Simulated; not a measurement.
# Pb4Se8, a composed functional: a self-consistent calculation at fixed positions

Program: an electronic-structure code (development build), plane waves with its own PAW datasets. The cell is disordered. It was generated, and needn't be a real material.

## Input

Lengths are in Å, energies in eV and positions fractional. Keys for the starting density, mixing and convergence are left out.

```yaml
crystal:
  lattice:
    - [7.300262, -0.184526, -0.374107]
    - [0.837124, 6.53156, -1.191107]
    - [-1.024805, 0.282272, 7.359294]
  atoms:
    - { symbol: Pb, position: [0.138216, 0.372157, 0.395131] }
    - { symbol: Pb, position: [0.405261, 0.342776, 0.070145] }
    - { symbol: Pb, position: [0.957364, 0.726216, 0.697647] }
    - { symbol: Pb, position: [0.453144, 0.77567, 0.789836] }
    - { symbol: Se, position: [0.818324, 0.083126, 0.396488] }
    - { symbol: Se, position: [0.620234, 0.492695, 0.467868] }
    - { symbol: Se, position: [0.014198, 0.023023, 0.071595] }
    - { symbol: Se, position: [0.186723, 0.840137, 0.411232] }
    - { symbol: Se, position: [0.105414, 0.160955, 0.738033] }
    - { symbol: Se, position: [0.515646, 0.814108, 0.223846] }
    - { symbol: Se, position: [0.822472, 0.476688, 0.972072] }
    - { symbol: Se, position: [0.490618, 0.199206, 0.666746] }
kpoints:
  mp_grid: { grid: [3, 3, 3], shift: [0.5, 0.5, 0.0] }
magnetization:
  spin_polarized: false
scf:
  occupations: { method: fermi_dirac, width: 0.0134 }
  lower_state_search: "off"
hamiltonian:
  pseudopotentials: { kind: paw }
  xc: { exchange: { rpw86: 0.36, pbe: 0.64 }, correlation: pbe }
basis:
  ecutwfc: 420
```

## Result

- Free energy: -91593.9684 eV per cell, -7632.8307 eV per atom (its zero depends on the PAW datasets)
- Energy extrapolated to zero smearing: -91593.9665 eV per cell
- Valence electrons: 184
- k-points at the start of the run: 14
- Spin: not polarised

Electrons near each atom are the smooth valence density's integral over a sphere (radii in Å: Pb 1.40, Se 1.40). The spheres may overlap, only waves up to 11 Å⁻¹ are summed, and the values aren't ionic charges.

| Atom | Electrons |
|---|---|
| Pb 1 | 11.86 |
| Pb 2 | 11.81 |
| Pb 3 | 11.86 |
| Pb 4 | 11.84 |
| Se 5 | 14.64 |
| Se 6 | 14.75 |
| Se 7 | 14.67 |
| Se 8 | 14.74 |
| Se 9 | 14.74 |
| Se 10 | 14.66 |
| Se 11 | 14.66 |
| Se 12 | 14.72 |

Long-wave Fourier components of the smooth valence density, as its integral over the cell times exp(-iG·r), in electrons:

| h k l | d, Å | Re | Im |
|---|---|---|---|
| 0 0 1 | 7.231 | -16.5 | 0.08 |
| 1 0 0 | 7.156 | 2.41 | -2.97 |
| 0 1 0 | 6.587 | 9.16 | -7.60 |
| 1 0 -1 | 5.601 | 0.01 | 0.78 |
| 0 1 -1 | 5.246 | -11.5 | 2.74 |
| 1 1 0 | 5.058 | 17.3 | -21.9 |
| 1 0 1 | 4.691 | 6.81 | 5.81 |
| 1 1 -1 | 4.683 | -10.2 | 2.46 |
| 1 -1 0 | 4.659 | 18.5 | -8.00 |
| 0 1 1 | 4.564 | 4.43 | -4.46 |
| 1 -1 -1 | 3.945 | -16.8 | -1.29 |
| 1 -1 1 | 3.889 | 33.5 | 1.82 |
| 1 1 1 | 3.758 | -11.2 | -30.2 |
| 0 0 2 | 3.615 | 2.23 | 6.23 |

This state isn't known to be the ground state.
